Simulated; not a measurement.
# Lu6Co12Pb2Al4O8, r2SCAN +U: a self-consistent calculation at fixed positions

Program: an electronic-structure code (development build), plane waves with its own PAW datasets. The cell is a stack of two films. It was generated, and needn't be a real material.

## Input

Lengths are in Å, energies in eV and positions fractional. Keys for the starting density, mixing and convergence are left out.

```yaml
crystal:
  lattice:
    - [5.169425, 0.043522, 0.034271]
    - [2.623378, 4.663387, 0.013932]
    - [0.145681, -0.015328, 21.801357]
  atoms:
    - { symbol: Lu, position: [0.325262, 0.317092, 0.093283] }
    - { symbol: Lu, position: [0.721193, 0.607813, 0.286321] }
    - { symbol: Lu, position: [0.008722, 0.964531, 0.478184] }
    - { symbol: Lu, position: [0.66004, 0.654971, 0.154077] }
    - { symbol: Lu, position: [0.022692, 0.965435, 0.33001] }
    - { symbol: Lu, position: [0.34177, 0.286487, 0.516057] }
    - { symbol: Co, position: [0.882893, 0.752729, 0.042354] }
    - { symbol: Co, position: [0.18434, 0.119047, 0.212192] }
    - { symbol: Co, position: [0.480102, 0.527078, 0.403842] }
    - { symbol: Co, position: [0.378213, 0.793669, 0.036362] }
    - { symbol: Co, position: [0.695658, 0.155492, 0.210208] }
    - { symbol: Co, position: [0.044535, 0.467485, 0.406183] }
    - { symbol: Co, position: [0.049355, 0.946148, 0.122821] }
    - { symbol: Co, position: [0.370497, 0.274246, 0.312472] }
    - { symbol: Co, position: [0.685253, 0.642447, 0.497328] }
    - { symbol: Co, position: [0.849254, 0.315895, 0.033749] }
    - { symbol: Co, position: [0.188313, 0.641873, 0.221874] }
    - { symbol: Co, position: [0.521281, 0.946318, 0.397908] }
    - { symbol: Pb, position: [0.23091, 0.590537, 0.930832] }
    - { symbol: Pb, position: [0.284519, 0.454905, 0.724392] }
    - { symbol: Al, position: [0.615608, 0.865951, 0.610784] }
    - { symbol: Al, position: [0.997775, 0.186852, 0.655794] }
    - { symbol: Al, position: [0.615855, 0.876776, 0.858269] }
    - { symbol: Al, position: [0.963485, 0.204064, 0.805284] }
    - { symbol: O, position: [0.266346, 0.901914, 0.603461] }
    - { symbol: O, position: [0.640959, 0.15162, 0.653884] }
    - { symbol: O, position: [0.262983, 0.889892, 0.846569] }
    - { symbol: O, position: [0.651089, 0.149099, 0.806994] }
    - { symbol: O, position: [0.920787, 0.544898, 0.627053] }
    - { symbol: O, position: [0.907565, 0.52778, 0.837765] }
    - { symbol: O, position: [0.728659, 0.91293, 0.929035] }
    - { symbol: O, position: [0.150962, 0.124703, 0.73493] }
kpoints:
  mp_grid: { grid: [4, 4, 1], shift: [0.5, 0.0, 0.0] }
magnetization:
  spin_polarized: false
scf:
  occupations: { method: gaussian, width: 0.1727 }
  lower_state_search: "off"
hamiltonian:
  pseudopotentials: { kind: paw }
  xc: r2scan
  hubbard: { projectors: atomic, sites: [{ species: Co, l: d, u_eff: 2.44 }] }
basis:
  ecutwfc: 500
```

## Result

- Free energy: -180577.6587 eV per cell, -5643.0518 eV per atom (its zero depends on the PAW datasets)
- Energy extrapolated to zero smearing: -180577.4984 eV per cell
- Valence electrons: 442
- k-points at the start of the run: 8
- Spin: not polarised

Electrons near each atom are the smooth valence density's integral over a sphere (radii in Å: Lu 1.40, Co 1.39, Pb 1.40, Al 1.40, O 0.95). The spheres may overlap, only waves up to 11 Å⁻¹ are summed, and the values aren't ionic charges.

| Atom | Electrons |
|---|---|
| Lu 1 | 22.92 |
| Lu 2 | 22.93 |
| Lu 3 | 22.86 |
| Lu 4 | 22.96 |
| Lu 5 | 22.93 |
| Lu 6 | 22.87 |
| Co 7 | 16.67 |
| Co 8 | 16.72 |
| Co 9 | 16.69 |
| Co 10 | 16.60 |
| Co 11 | 16.66 |
| Co 12 | 16.70 |
| Co 13 | 16.79 |
| Co 14 | 16.65 |
| Co 15 | 16.56 |
| Co 16 | 16.42 |
| Co 17 | 16.70 |
| Co 18 | 16.72 |
| Pb 19 | 11.83 |
| Pb 20 | 11.91 |
| Al 21 | 3.90 |
| Al 22 | 3.23 |
| Al 23 | 4.05 |
| Al 24 | 4.16 |
| O 25 | 5.77 |
| O 26 | 5.75 |
| O 27 | 5.77 |
| O 28 | 5.76 |
| O 29 | 5.81 |
| O 30 | 5.82 |
| O 31 | 5.69 |
| O 32 | 5.84 |

Eigenvalues of the Hubbard occupation matrices (for one spin):

- Co 7 3d: 0.60 0.75 0.91 0.93 0.95
- Co 8 3d: 0.74 0.79 0.86 0.87 0.91
- Co 9 3d: 0.72 0.79 0.87 0.88 0.89
- Co 10 3d: 0.64 0.74 0.90 0.93 0.94
- Co 11 3d: 0.74 0.79 0.86 0.88 0.89
- Co 12 3d: 0.73 0.76 0.87 0.89 0.91
- Co 13 3d: 0.69 0.71 0.90 0.90 0.91
- Co 14 3d: 0.75 0.77 0.84 0.89 0.90
- Co 15 3d: 0.66 0.83 0.87 0.90 0.92
- Co 16 3d: 0.53 0.75 0.92 0.94 0.96
- Co 17 3d: 0.76 0.77 0.85 0.89 0.91
- Co 18 3d: 0.73 0.77 0.87 0.89 0.90

Long-wave Fourier components of the smooth valence density, as its integral over the cell times exp(-iG·r), in electrons:

| h k l | d, Å | Re | Im |
|---|---|---|---|
| 0 0 1 | 21.800 | -13.9 | -133 |
| 0 0 2 | 10.900 | 15.6 | -7.06 |
| 0 0 3 | 7.267 | -18.3 | -44.4 |
| 0 0 4 | 5.450 | 17.4 | -11.9 |
| 0 1 0 | 4.641 | -8.06 | 12.8 |
| 1 1 0 | 4.548 | -7.70 | 5.32 |
| 0 1 -1 | 4.541 | -18.8 | 19.7 |
| 0 1 1 | 4.538 | 10.1 | 16.6 |
| 1 0 0 | 4.484 | 7.72 | -22.7 |
| 1 1 1 | 4.462 | -2.42 | -9.18 |
| 1 1 -1 | 4.443 | 27.5 | 3.79 |
| 1 0 1 | 4.403 | 17.5 | 6.13 |
| 1 0 -1 | 4.381 | 2.05 | 8.04 |
| 0 0 5 | 4.360 | -22.4 | -28.9 |

This state isn't known to be the ground state.
